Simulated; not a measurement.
# Rh3LaB2, PBE with spin-orbit coupling: a self-consistent calculation at fixed positions

Program: an electronic-structure code (development build), plane waves with its own PAW datasets. The cell matches entry 1510739 of the Crystallography Open Database, at 0.995 times its volume per atom.

## Input

Lengths are in Å, energies in eV and positions fractional. Keys for the starting density, mixing and convergence are left out.

```yaml
crystal:
  lattice:
    - [5.474502, 0.0, 0.0]
    - [-2.737251, 4.74106, 0.0]
    - [0.0, 0.0, 3.136132]
  atoms:
    - { symbol: Rh, position: [0.5, 0.0, 0.5] }
    - { symbol: Rh, position: [0.5, 0.5, 0.5] }
    - { symbol: Rh, position: [0.0, 0.5, 0.5] }
    - { symbol: La, position: [0.0, 0.0, 0.0] }
    - { symbol: B, position: [0.3333, 0.6667, 0.0] }
    - { symbol: B, position: [0.6666, 0.3333, 0.0] }
kpoints:
  mp_grid: { grid: [4, 4, 6], shift: [0.0, 0.0, 0.0] }
magnetization:
  noncollinear: true
  spin_orbit: true
scf:
  occupations: { method: fermi_dirac }
hamiltonian:
  pseudopotentials: { kind: paw_fr }
  xc: pbe
basis:
  ecutwfc: 420
```

## Result

- Free energy: -25785.3799 eV per cell, -4297.5633 eV per atom (its zero depends on the PAW datasets)
- Energy extrapolated to zero smearing: -25785.3317 eV per cell
- Valence electrons: 68
- k-points at the start of the run: 28
- Spin: spinor wavefunctions, with every site's spin moment under 0.01 μB

Electrons near each atom are the smooth valence density's integral over a sphere (radii in Å: Rh 1.40, La 1.40, B 1.15). The spheres may overlap, only waves up to 11 Å⁻¹ are summed, and the values aren't ionic charges.

| Atom | Electrons |
|---|---|
| Rh 1 | 16.61 |
| Rh 2 | 16.61 |
| Rh 3 | 16.61 |
| La 4 | 8.38 |
| B 5 | 2.96 |
| B 6 | 2.96 |

Long-wave Fourier components of the smooth valence density, as its integral over the cell times exp(-iG·r), in electrons:

| h k l | d, Å | Re | Im |
|---|---|---|---|
| 0 1 0 | 4.741 | -9.08 | 0.00 |
| 1 0 0 | 4.741 | -9.08 | 0.00 |
| 1 -1 0 | 4.741 | -9.08 | 0.00 |
| 0 0 1 | 3.136 | -26.0 | 0.00 |
| 1 1 0 | 2.737 | -4.38 | 0.00 |
| 1 -2 0 | 2.737 | -4.38 | 0.00 |
| 2 -1 0 | 2.737 | -4.38 | 0.00 |
| 0 1 1 | 2.616 | 11.4 | 0.00 |
| 0 1 -1 | 2.616 | 11.4 | 0.00 |
| 1 0 1 | 2.616 | 11.4 | 0.00 |
| 1 0 -1 | 2.616 | 11.4 | 0.00 |
| 1 -1 1 | 2.616 | 11.4 | 0.00 |
| 1 -1 -1 | 2.616 | 11.4 | 0.00 |
| 0 2 0 | 2.370 | 26.7 | 0.00 |

This state isn't known to be the ground state.
